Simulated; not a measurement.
# Tl3Hg2Hf2S8, r2SCAN: a self-consistent calculation at fixed positions

Program: an electronic-structure code (development build), plane waves with its own PAW datasets. The cell is a crystal's, with a point defect. It was generated, and needn't be a real material.

## Input

Lengths are in Å, energies in eV and positions fractional. Keys for the starting density, mixing and convergence are left out.

```yaml
crystal:
  lattice:
    - [0.002416, 8.107799, -0.002539]
    - [7.606229, -4.051627, -0.003609]
    - [2.181534, 0.002606, -6.230076]
  atoms:
    - { symbol: Tl, position: [0.621519, 0.504226, 0.765099] }
    - { symbol: Tl, position: [0.111936, 0.501929, 0.733258] }
    - { symbol: Tl, position: [0.873853, 0.491407, 0.262038] }
    - { symbol: Hg, position: [0.62595, 0.005777, 0.746379] }
    - { symbol: Hg, position: [0.370859, 0.997054, 0.26498] }
    - { symbol: Hf, position: [0.119999, 0.003017, 0.748809] }
    - { symbol: Hf, position: [0.876728, 0.987988, 0.266609] }
    - { symbol: S, position: [0.193185, 0.209063, 0.981056] }
    - { symbol: S, position: [0.000896, 0.812459, 0.4992] }
    - { symbol: S, position: [0.800062, 0.798973, 0.014848] }
    - { symbol: S, position: [0.999295, 0.197839, 0.501372] }
    - { symbol: S, position: [0.451747, 0.226096, 0.52809] }
    - { symbol: S, position: [0.220708, 0.789942, 0.954857] }
    - { symbol: S, position: [0.555317, 0.78665, 0.459777] }
    - { symbol: S, position: [0.756337, 0.188322, 0.05839] }
kpoints:
  mp_grid: { grid: [3, 3, 3], shift: [0.0, 0.0, 0.5] }
magnetization:
  spin_polarized: false
scf:
  occupations: { method: fermi_dirac, width: 0.1004 }
  lower_state_search: "off"
hamiltonian:
  pseudopotentials: { kind: paw }
  xc: r2scan
basis:
  ecutwfc: 500
```

## Result

- Free energy: -100755.6413 eV per cell, -6717.0428 eV per atom (its zero depends on the PAW datasets)
- Energy extrapolated to zero smearing: -100755.5611 eV per cell
- Valence electrons: 179
- k-points at the start of the run: 14
- Spin: not polarised

Electrons near each atom are the smooth valence density's integral over a sphere (radii in Å: Tl 1.40, Hg 1.40, Hf 1.40, S 1.32). The spheres may overlap, only waves up to 11 Å⁻¹ are summed, and the values aren't ionic charges.

| Atom | Electrons |
|---|---|
| Tl 1 | 11.16 |
| Tl 2 | 11.16 |
| Tl 3 | 11.17 |
| Hg 4 | 18.34 |
| Hg 5 | 18.35 |
| Hf 6 | 23.97 |
| Hf 7 | 24.06 |
| S 8 | 5.35 |
| S 9 | 5.49 |
| S 10 | 5.37 |
| S 11 | 5.38 |
| S 12 | 5.23 |
| S 13 | 5.32 |
| S 14 | 5.30 |
| S 15 | 5.30 |

Long-wave Fourier components of the smooth valence density, as its integral over the cell times exp(-iG·r), in electrons:

| h k l | d, Å | Re | Im |
|---|---|---|---|
| 0 1 0 | 7.178 | 61.6 | 0.76 |
| 1 0 0 | 7.061 | 22.5 | 9.00 |
| 1 -1 0 | 7.059 | 7.13 | -8.49 |
| 0 0 1 | 6.229 | -5.91 | 10.3 |
| 0 1 1 | 5.738 | -1.01 | -10.2 |
| 1 0 1 | 5.103 | 18.5 | -5.95 |
| 1 -1 -1 | 5.099 | -3.82 | -7.68 |
| 1 -1 1 | 4.335 | 0.97 | 4.98 |
| 1 0 -1 | 4.333 | -15.8 | 5.46 |
| 1 1 0 | 4.122 | 1.18 | -4.85 |
| 1 -2 0 | 4.121 | 15.0 | 4.37 |
| 0 1 -1 | 4.083 | -5.02 | 9.28 |
| 2 -1 0 | 4.054 | -0.89 | 8.70 |
| 1 1 1 | 4.003 | 3.81 | 5.82 |

This state isn't known to be the ground state.
